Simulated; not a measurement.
# Yb4Rh4In4, PBE: a self-consistent calculation at fixed positions

Program: an electronic-structure code (development build), plane waves with its own PAW datasets. The cell is strained, with displaced atoms. It was generated, and needn't be a real material.

## Input

Lengths are in Å, energies in eV and positions fractional. Keys for the starting density, mixing and convergence are left out.

```yaml
crystal:
  lattice:
    - [6.956719, 0.004839, 0.004448]
    - [0.002892, 4.155525, -0.003613]
    - [0.00545, -0.007408, 8.518273]
  atoms:
    - { symbol: Yb, position: [0.025795, 0.218782, 0.832003] }
    - { symbol: Yb, position: [0.446559, 0.770311, 0.332153] }
    - { symbol: Yb, position: [0.581923, 0.273355, 0.672654] }
    - { symbol: Yb, position: [0.960082, 0.726239, 0.192939] }
    - { symbol: Rh, position: [0.758508, 0.30226, 0.361561] }
    - { symbol: Rh, position: [0.780899, 0.760115, 0.862415] }
    - { symbol: Rh, position: [0.264249, 0.304753, 0.143501] }
    - { symbol: Rh, position: [0.235652, 0.742519, 0.620064] }
    - { symbol: In, position: [0.163826, 0.24915, 0.429985] }
    - { symbol: In, position: [0.376454, 0.798889, 0.976413] }
    - { symbol: In, position: [0.647895, 0.218123, 0.040211] }
    - { symbol: In, position: [0.853998, 0.828486, 0.550711] }
kpoints:
  mp_grid: { grid: [3, 4, 2], shift: [0.5, 0.0, 0.0] }
magnetization:
  spin_polarized: false
scf:
  occupations: { method: fermi_dirac }
  lower_state_search: "off"
hamiltonian:
  pseudopotentials: { kind: paw }
  xc: pbe
basis:
  ecutwfc: 420
```

## Result

- Free energy: -103188.1243 eV per cell, -8599.0104 eV per atom (its zero depends on the PAW datasets)
- Energy extrapolated to zero smearing: -103187.8313 eV per cell
- Valence electrons: 216
- k-points at the start of the run: 14
- Spin: not polarised

Electrons near each atom are the smooth valence density's integral over a sphere (radii in Å: Yb 1.40, Rh 1.40, In 1.40). The spheres may overlap, only waves up to 11 Å⁻¹ are summed, and the values aren't ionic charges.

| Atom | Electrons |
|---|---|
| Yb 1 | 22.17 |
| Yb 2 | 22.17 |
| Yb 3 | 22.11 |
| Yb 4 | 22.15 |
| Rh 5 | 16.36 |
| Rh 6 | 16.44 |
| Rh 7 | 16.46 |
| Rh 8 | 16.25 |
| In 9 | 11.76 |
| In 10 | 11.67 |
| In 11 | 11.72 |
| In 12 | 11.75 |

Long-wave Fourier components of the smooth valence density, as its integral over the cell times exp(-iG·r), in electrons:

| h k l | d, Å | Re | Im |
|---|---|---|---|
| 0 0 1 | 8.518 | -3.11 | -5.41 |
| 1 0 0 | 6.957 | 4.78 | 5.73 |
| 1 0 1 | 5.391 | -1.80 | 5.09 |
| 1 0 -1 | 5.385 | 21.9 | -2.37 |
| 0 0 2 | 4.259 | -20.5 | 4.40 |
| 0 1 0 | 4.155 | 1.30 | 0.28 |
| 0 1 -1 | 3.737 | -16.2 | -12.4 |
| 0 1 1 | 3.732 | 20.6 | 6.06 |
| 1 0 2 | 3.635 | -23.7 | 1.43 |
| 1 0 -2 | 3.630 | 6.94 | -10.9 |
| 1 1 0 | 3.570 | 7.66 | 2.71 |
| 1 -1 0 | 3.565 | -5.94 | -0.66 |
| 2 0 0 | 3.478 | 0.16 | 5.64 |
| 1 1 -1 | 3.293 | -18.2 | -12.5 |

This state isn't known to be the ground state.
